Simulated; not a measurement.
# O8K4F4, r2SCAN: a self-consistent calculation at fixed positions

Program: an electronic-structure code (development build), plane waves with its own PAW datasets. The cell is a known structure type with other elements put in, at an estimated volume. It was generated, and needn't be a real material.

## Input

Lengths are in Å, energies in eV and positions fractional. Keys for the starting density, mixing and convergence are left out.

```yaml
crystal:
  lattice:
    - [6.834982, 0.0, 0.0]
    - [0.0, 7.149526, 0.0]
    - [0.0, 0.0, 5.1535]
  atoms:
    - { symbol: O, position: [0.2826, 0.0573, 0.25] }
    - { symbol: O, position: [0.7174, 0.9427, 0.75] }
    - { symbol: O, position: [0.2826, 0.4427, 0.75] }
    - { symbol: O, position: [0.7174, 0.5573, 0.25] }
    - { symbol: K, position: [0.3654, 0.4028, 0.25] }
    - { symbol: K, position: [0.6346, 0.5972, 0.75] }
    - { symbol: K, position: [0.3654, 0.0972, 0.75] }
    - { symbol: K, position: [0.6346, 0.9028, 0.25] }
    - { symbol: O, position: [0.2623, 0.75, 0.0] }
    - { symbol: O, position: [0.7377, 0.25, 0.5] }
    - { symbol: O, position: [0.7377, 0.25, 0.0] }
    - { symbol: O, position: [0.2623, 0.75, 0.5] }
    - { symbol: F, position: [0.14339, 0.87423, 0.25] }
    - { symbol: F, position: [0.85661, 0.12577, 0.75] }
    - { symbol: F, position: [0.14339, 0.62577, 0.75] }
    - { symbol: F, position: [0.85661, 0.37423, 0.25] }
kpoints:
  mp_grid: { grid: [3, 3, 4], shift: [0.0, 0.0, 0.0] }
magnetization:
  spin_polarized: false
scf:
  occupations: { method: gaussian, width: 0.0962 }
  lower_state_search: "off"
hamiltonian:
  pseudopotentials: { kind: paw }
  xc: r2scan
basis:
  ecutwfc: 500
```

## Result

- Free energy: -13917.5804 eV per cell, -869.8488 eV per atom (its zero depends on the PAW datasets)
- Energy extrapolated to zero smearing: -13917.5787 eV per cell
- Valence electrons: 112
- k-points at the start of the run: 12
- Spin: not polarised

Electrons near each atom are the smooth valence density's integral over a sphere (radii in Å: O 0.95, K 1.40, F 0.96). The spheres may overlap, only waves up to 11 Å⁻¹ are summed, and the values aren't ionic charges.

| Atom | Electrons |
|---|---|
| O 1 | 5.43 |
| O 2 | 5.43 |
| O 3 | 5.43 |
| O 4 | 5.43 |
| K 5 | 7.89 |
| K 6 | 7.89 |
| K 7 | 7.89 |
| K 8 | 7.89 |
| O 9 | 5.31 |
| O 10 | 5.31 |
| O 11 | 5.31 |
| O 12 | 5.31 |
| F 13 | 6.53 |
| F 14 | 6.53 |
| F 15 | 6.53 |
| F 16 | 6.53 |

Long-wave Fourier components of the smooth valence density, as its integral over the cell times exp(-iG·r), in electrons:

| h k l | d, Å | Re | Im |
|---|---|---|---|
| 1 0 0 | 6.835 | -10.5 | 0.00 |
| 1 1 0 | 4.941 | 15.8 | 0.00 |
| 1 -1 0 | 4.941 | -15.8 | 0.00 |
| 0 2 0 | 3.575 | 3.29 | 0.00 |
| 1 1 1 | 3.566 | -15.7 | 0.00 |
| 1 1 -1 | 3.566 | 15.7 | 0.00 |
| 1 -1 1 | 3.566 | -15.7 | 0.00 |
| 1 -1 -1 | 3.566 | 15.7 | 0.00 |
| 2 0 0 | 3.417 | -43.4 | 0.00 |
| 1 2 0 | 3.168 | -6.77 | 0.00 |
| 1 -2 0 | 3.168 | -6.77 | 0.00 |
| 2 1 0 | 3.083 | 26.2 | 0.00 |
| 2 -1 0 | 3.083 | -26.2 | 0.00 |
| 0 2 1 | 2.937 | 27.2 | 0.00 |

This state isn't known to be the ground state.
